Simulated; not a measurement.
# Ga2P2, ωPBEh: a self-consistent calculation at fixed positions

Program: an electronic-structure code (development build), plane waves with its own PAW datasets. The cell is strained, with displaced atoms. It was generated, and needn't be a real material.

## Input

Lengths are in Å, energies in eV and positions fractional. Keys for the starting density, mixing and convergence are left out.

```yaml
crystal:
  lattice:
    - [-2.755732, -0.002711, 2.744596]
    - [2.678584, 0.010845, 2.667447]
    - [0.013556, 5.647314, 0.008135]
  atoms:
    - { symbol: Ga, position: [0.021341, 0.955822, 0.011531] }
    - { symbol: Ga, position: [0.488727, 0.491583, 0.465563] }
    - { symbol: P, position: [0.05852, 0.517333, 0.261959] }
    - { symbol: P, position: [0.491653, 0.011757, 0.743825] }
kpoints:
  mp_grid: { grid: [3, 3, 2], shift: [0, 0, 0] }
magnetization:
  spin_polarized: false
scf:
  occupations: { method: fermi_dirac, width: 0.0133 }
hamiltonian:
  pseudopotentials: { kind: paw }
  xc: wpbeh
basis:
  ecutwfc: 420
```

## Result

The hybrid ran on the mesh above. Its free energy and density were then corrected to a 5×5×3 mesh, by adding the change that a PBE run showed between the two meshes.

- Free energy: -9081.3265 eV per cell, -2270.3316 eV per atom (its zero depends on the PAW datasets)
- Valence electrons: 36
- k-points at the start of the run: 10
- Spin: not polarised

Electrons near each atom are the smooth valence density's integral over a sphere (radii in Å: Ga 1.40, P 1.39). The spheres may overlap, only waves up to 11 Å⁻¹ are summed, and the values aren't ionic charges.

| Atom | Electrons |
|---|---|
| Ga 1 | 12.18 |
| Ga 2 | 12.39 |
| P 3 | 5.01 |
| P 4 | 4.54 |

Long-wave Fourier components of the smooth valence density, as its integral over the cell times exp(-iG·r), in electrons:

| h k l | d, Å | Re | Im |
|---|---|---|---|
| 0 0 1 | 5.647 | -0.20 | -3.20 |
| 1 0 0 | 3.889 | -0.22 | -3.25 |
| 0 1 0 | 3.780 | -0.39 | 2.33 |
| 1 0 -1 | 3.205 | 19.3 | 2.16 |
| 1 0 1 | 3.201 | 17.4 | -3.28 |
| 0 1 1 | 3.150 | 18.5 | 8.30 |
| 0 1 -1 | 3.133 | 17.6 | -2.36 |
| 0 0 2 | 2.824 | 13.5 | 2.50 |
| 1 -1 0 | 2.716 | 13.7 | -3.07 |
| 1 1 0 | 2.705 | 14.3 | 2.96 |
| 1 -1 -1 | 2.453 | -0.59 | -1.15 |
| 1 -1 1 | 2.443 | -0.21 | -5.62 |
| 1 1 1 | 2.443 | 1.04 | -2.24 |
| 1 1 -1 | 2.437 | -0.54 | 2.48 |

This state isn't known to be the ground state.
